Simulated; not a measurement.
# LaAs2, r2SCAN: a self-consistent calculation at fixed positions

Program: an electronic-structure code (development build), plane waves with its own PAW datasets. The cell is a known structure type with other elements put in, then strained and with its atoms displaced. It was generated, and needn't be a real material.

## Input

Lengths are in Å, energies in eV and positions fractional. Keys for the starting density, mixing and convergence are left out.

```yaml
crystal:
  lattice:
    - [0.080966, 3.162298, 3.324765]
    - [3.235615, 0.131467, 3.274264]
    - [3.342833, 3.219015, 0.024248]
  atoms:
    - { symbol: La, position: [0.017091, 0.998574, 0.984835] }
    - { symbol: As, position: [0.246358, 0.261809, 0.247746] }
    - { symbol: As, position: [0.732982, 0.75105, 0.7538] }
kpoints:
  mp_grid: { grid: [5, 5, 5], shift: [0.0, 0.0, 0.0] }
magnetization:
  spin_polarized: false
scf:
  occupations: { method: fermi_dirac }
  lower_state_search: "off"
hamiltonian:
  pseudopotentials: { kind: paw }
  xc: r2scan
basis:
  ecutwfc: 500
```

## Result

- Free energy: -15994.1448 eV per cell, -5331.3816 eV per atom (its zero depends on the PAW datasets)
- Energy extrapolated to zero smearing: -15994.1146 eV per cell
- Valence electrons: 41
- k-points at the start of the run: 63
- Spin: not polarised

Electrons near each atom are the smooth valence density's integral over a sphere (radii in Å: La 1.40, As 1.40). The spheres may overlap, only waves up to 11 Å⁻¹ are summed, and the values aren't ionic charges.

| Atom | Electrons |
|---|---|
| La 1 | 8.61 |
| As 2 | 14.22 |
| As 3 | 14.23 |

Long-wave Fourier components of the smooth valence density, as its integral over the cell times exp(-iG·r), in electrons:

| h k l | d, Å | Re | Im |
|---|---|---|---|
| 1 1 1 | 3.809 | 6.99 | 0.00 |
| 0 0 1 | 3.769 | 6.02 | 0.55 |
| 1 0 0 | 3.678 | 4.43 | -0.67 |
| 0 1 0 | 3.602 | 4.50 | 0.09 |
| 1 1 0 | 3.287 | -16.6 | -0.99 |
| 0 1 1 | 3.244 | -16.6 | 1.45 |
| 1 0 1 | 3.120 | -16.3 | -1.30 |
| 1 0 -1 | 2.320 | 18.6 | 0.70 |
| 1 1 2 | 2.318 | 18.8 | 0.45 |
| 1 2 1 | 2.299 | 18.5 | -0.33 |
| 2 1 1 | 2.290 | 18.4 | 1.14 |
| 0 1 -1 | 2.237 | 18.0 | -0.74 |
| 1 -1 0 | 2.185 | 17.4 | 1.43 |
| 2 2 1 | 1.990 | -0.56 | -0.23 |

This state isn't known to be the ground state.
